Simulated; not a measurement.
# O6TaSb2, a composed functional: a self-consistent calculation at fixed positions

Program: an electronic-structure code (development build), plane waves with its own PAW datasets. The cell is a known structure type with other elements put in, then strained and with its atoms displaced. It was generated, and needn't be a real material.

## Input

Lengths are in Å, energies in eV and positions fractional. Keys for the starting density, mixing and convergence are left out.

```yaml
crystal:
  lattice:
    - [2.561646, 4.420152, 0.025756]
    - [-2.548867, 4.412774, 0.044509]
    - [-0.019032, 0.041169, 5.262346]
  atoms:
    - { symbol: O, position: [0.356257, 0.604812, 0.292154] }
    - { symbol: O, position: [0.969521, 0.395307, 0.319361] }
    - { symbol: O, position: [0.616531, 0.985691, 0.310527] }
    - { symbol: O, position: [0.998004, 0.639973, 0.697293] }
    - { symbol: O, position: [0.622479, 0.388306, 0.673378] }
    - { symbol: O, position: [0.344001, 0.042979, 0.702389] }
    - { symbol: Ta, position: [0.013014, 0.992035, 0.991062] }
    - { symbol: Sb, position: [0.341871, 0.34992, 0.506137] }
    - { symbol: Sb, position: [0.674683, 0.670076, 0.466699] }
kpoints:
  mp_grid: { grid: [4, 4, 4], shift: [0.0, 0.5, 0.5] }
magnetization:
  spin_polarized: false
scf:
  occupations: { method: fermi_dirac }
  lower_state_search: "off"
hamiltonian:
  pseudopotentials: { kind: paw }
  xc: { exchange: { slater: 0.29, pbe: 0.71 }, correlation: pbesol }
basis:
  ecutwfc: 420
```

## Result

- Free energy: -26083.4860 eV per cell, -2898.1651 eV per atom (its zero depends on the PAW datasets)
- Energy extrapolated to zero smearing: -26083.3154 eV per cell
- Valence electrons: 79
- k-points at the start of the run: 32
- Spin: not polarised

Electrons near each atom are the smooth valence density's integral over a sphere (radii in Å: O 0.95, Ta 1.40, Sb 1.40). The spheres may overlap, only waves up to 11 Å⁻¹ are summed, and the values aren't ionic charges.

| Atom | Electrons |
|---|---|
| O 1 | 5.92 |
| O 2 | 6.01 |
| O 3 | 5.99 |
| O 4 | 5.79 |
| O 5 | 5.92 |
| O 6 | 5.76 |
| Ta 7 | 10.69 |
| Sb 8 | 15.21 |
| Sb 9 | 15.46 |

Long-wave Fourier components of the smooth valence density, as its integral over the cell times exp(-iG·r), in electrons:

| h k l | d, Å | Re | Im |
|---|---|---|---|
| 0 0 1 | 5.262 | -25.5 | -1.46 |
| 1 0 0 | 4.429 | -5.59 | -0.44 |
| 0 1 0 | 4.418 | -8.29 | 0.92 |
| 1 1 0 | 4.416 | -5.97 | 1.58 |
| 1 1 1 | 3.409 | 15.8 | -0.17 |
| 0 1 1 | 3.407 | 22.7 | 2.97 |
| 1 0 1 | 3.391 | 20.7 | 0.03 |
| 1 0 -1 | 3.386 | 14.5 | -3.85 |
| 0 1 -1 | 3.360 | 16.4 | -1.30 |
| 1 1 -1 | 3.357 | 18.9 | -2.49 |
| 0 0 2 | 2.631 | 2.80 | 3.14 |
| 1 -1 0 | 2.555 | 10.8 | -2.67 |
| 2 1 0 | 2.554 | 11.6 | -4.26 |
| 1 2 0 | 2.548 | 5.91 | -2.86 |

This state isn't known to be the ground state.
